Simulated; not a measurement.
# Ti2Te2, PBE +U: a self-consistent calculation at fixed positions

Program: an electronic-structure code (development build), plane waves with its own PAW datasets. The cell is a known structure type with other elements put in, at an estimated volume. It was generated, and needn't be a real material.

## Input

Lengths are in Å, energies in eV and positions fractional. Keys for the starting density, mixing and convergence are left out.

```yaml
crystal:
  lattice:
    - [2.9596482, 2.9596482, 0.0]
    - [-2.9596482, 2.9596482, 0.0]
    - [0.0, 0.0, 5.9192964]
  atoms:
    - { symbol: Ti, position: [0.0, 0.0, 0.0], spin: 2.0 }
    - { symbol: Ti, position: [0.5, 0.5, 0.5], spin: -2.0 }
    - { symbol: Te, position: [0.0, 0.0, 0.5] }
    - { symbol: Te, position: [0.5, 0.5, 0.0] }
kpoints:
  mp_grid: { grid: [4, 4, 3], shift: [0.5, 0.5, 0.0] }
magnetization:
  spin_polarized: true
scf:
  occupations: { method: fermi_dirac }
hamiltonian:
  pseudopotentials: { kind: paw }
  xc: pbe
  hubbard:
    projectors: all-electron-ortho-atomic
    sites: [{ species: Ti, l: d, u_eff: 3.88 }]
basis:
  ecutwfc: 420
```

## Result

- Free energy: -18957.0439 eV per cell, -4739.2610 eV per atom (its zero depends on the PAW datasets)
- Energy extrapolated to zero smearing: -18957.0439 eV per cell
- Valence electrons: 56
- k-points at the start of the run: 24 (the crystal's symmetry wasn't imposed)
- Spin: collinear
- Total spin moment of the cell: about 0.0 μB

Electrons near each atom are the smooth valence density's integral over a sphere (radii in Å: Ti 1.40, Te 1.40). The spheres may overlap, only waves up to 11 Å⁻¹ are summed, and the values aren't ionic charges. The spin moments are the program's own, from other spheres that don't overlap.

| Atom | Electrons | Spin moment, μB |
|---|---|---|
| Ti 1 | 10.57 | 1.69 |
| Ti 2 | 10.57 | -1.69 |
| Te 3 | 14.31 | 0.01 |
| Te 4 | 14.31 | -0.01 |

Long-wave Fourier components of the smooth valence density, as its integral over the cell times exp(-iG·r), in electrons:

| h k l | d, Å | Re | Im |
|---|---|---|---|
| 0 1 1 | 3.417 | -5.06 | 0.00 |
| 0 1 -1 | 3.417 | -5.06 | 0.00 |
| 1 0 1 | 3.417 | -5.07 | 0.00 |
| 1 0 -1 | 3.417 | -4.97 | 0.00 |
| 0 0 2 | 2.960 | 32.9 | 0.00 |
| 1 1 0 | 2.960 | 33.0 | 0.00 |
| 1 -1 0 | 2.960 | 33.0 | 0.00 |
| 0 2 0 | 2.093 | 22.9 | 0.00 |
| 1 1 2 | 2.093 | 22.9 | 0.00 |
| 1 1 -2 | 2.093 | 23.3 | 0.00 |
| 1 -1 2 | 2.093 | 22.9 | 0.00 |
| 1 -1 -2 | 2.093 | 23.3 | 0.00 |
| 2 0 0 | 2.093 | 23.2 | 0.00 |
| 0 1 3 | 1.785 | -1.63 | 0.00 |

This state isn't known to be the ground state.
